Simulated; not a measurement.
# Pt4Ba2Al8, r2SCAN: a self-consistent calculation at fixed positions

Program: an electronic-structure code (development build), plane waves with its own PAW datasets. The cell is a known structure type with other elements put in, at an estimated volume. It was generated, and needn't be a real material.

## Input

Lengths are in Å, energies in eV and positions fractional. Keys for the starting density, mixing and convergence are left out.

```yaml
crystal:
  lattice:
    - [7.540744, 0.0, 0.0]
    - [0.0, 7.540744, 0.0]
    - [0.0, 0.0, 4.019376]
  atoms:
    - { symbol: Pt, position: [0.27762, 0.27762, 0.0] }
    - { symbol: Pt, position: [0.22238, 0.77762, 0.5] }
    - { symbol: Pt, position: [0.72238, 0.72238, 0.0] }
    - { symbol: Pt, position: [0.77762, 0.22238, 0.5] }
    - { symbol: Ba, position: [0.0, 0.0, 0.0] }
    - { symbol: Ba, position: [0.5, 0.5, 0.5] }
    - { symbol: Al, position: [0.84349, 0.4097, 0.0] }
    - { symbol: Al, position: [0.0903, 0.34349, 0.5] }
    - { symbol: Al, position: [0.15651, 0.5903, 0.0] }
    - { symbol: Al, position: [0.9097, 0.65651, 0.5] }
    - { symbol: Al, position: [0.34349, 0.0903, 0.5] }
    - { symbol: Al, position: [0.5903, 0.15651, 0.0] }
    - { symbol: Al, position: [0.65651, 0.9097, 0.5] }
    - { symbol: Al, position: [0.4097, 0.84349, 0.0] }
kpoints:
  mp_grid: { grid: [3, 3, 5], shift: [0.0, 0.0, 0.0] }
magnetization:
  spin_polarized: false
scf:
  occupations: { method: fermi_dirac, width: 0.1433 }
  lower_state_search: "off"
hamiltonian:
  pseudopotentials: { kind: paw }
  xc: r2scan
basis:
  ecutwfc: 500
```

## Result

- Free energy: -66407.9696 eV per cell, -4743.4264 eV per atom (its zero depends on the PAW datasets)
- Energy extrapolated to zero smearing: -66407.8113 eV per cell
- Valence electrons: 116
- k-points at the start of the run: 9
- Spin: not polarised

Electrons near each atom are the smooth valence density's integral over a sphere (radii in Å: Pt 1.40, Ba 1.40, Al 1.40). The spheres may overlap, only waves up to 11 Å⁻¹ are summed, and the values aren't ionic charges.

| Atom | Electrons |
|---|---|
| Pt 1 | 17.45 |
| Pt 2 | 17.45 |
| Pt 3 | 17.45 |
| Pt 4 | 17.45 |
| Ba 5 | 7.64 |
| Ba 6 | 7.64 |
| Al 7 | 2.53 |
| Al 8 | 2.53 |
| Al 9 | 2.53 |
| Al 10 | 2.53 |
| Al 11 | 2.53 |
| Al 12 | 2.53 |
| Al 13 | 2.53 |
| Al 14 | 2.53 |

Long-wave Fourier components of the smooth valence density, as its integral over the cell times exp(-iG·r), in electrons:

| h k l | d, Å | Re | Im |
|---|---|---|---|
| 1 1 0 | 5.332 | 8.78 | 0.00 |
| 1 -1 0 | 5.332 | 8.78 | 0.00 |
| 0 2 0 | 3.770 | -39.0 | 0.00 |
| 2 0 0 | 3.770 | -39.0 | 0.00 |
| 0 1 1 | 3.547 | -0.63 | 0.00 |
| 0 1 -1 | 3.547 | -0.63 | 0.00 |
| 1 0 1 | 3.547 | -0.63 | 0.00 |
| 1 0 -1 | 3.547 | -0.63 | 0.00 |
| 1 2 0 | 3.372 | 15.4 | 0.00 |
| 1 -2 0 | 3.372 | -15.4 | 0.00 |
| 2 1 0 | 3.372 | 15.4 | 0.00 |
| 2 -1 0 | 3.372 | -15.4 | 0.00 |
| 1 1 1 | 3.210 | -42.6 | 0.00 |
| 1 1 -1 | 3.210 | -42.6 | 0.00 |

This state isn't known to be the ground state.
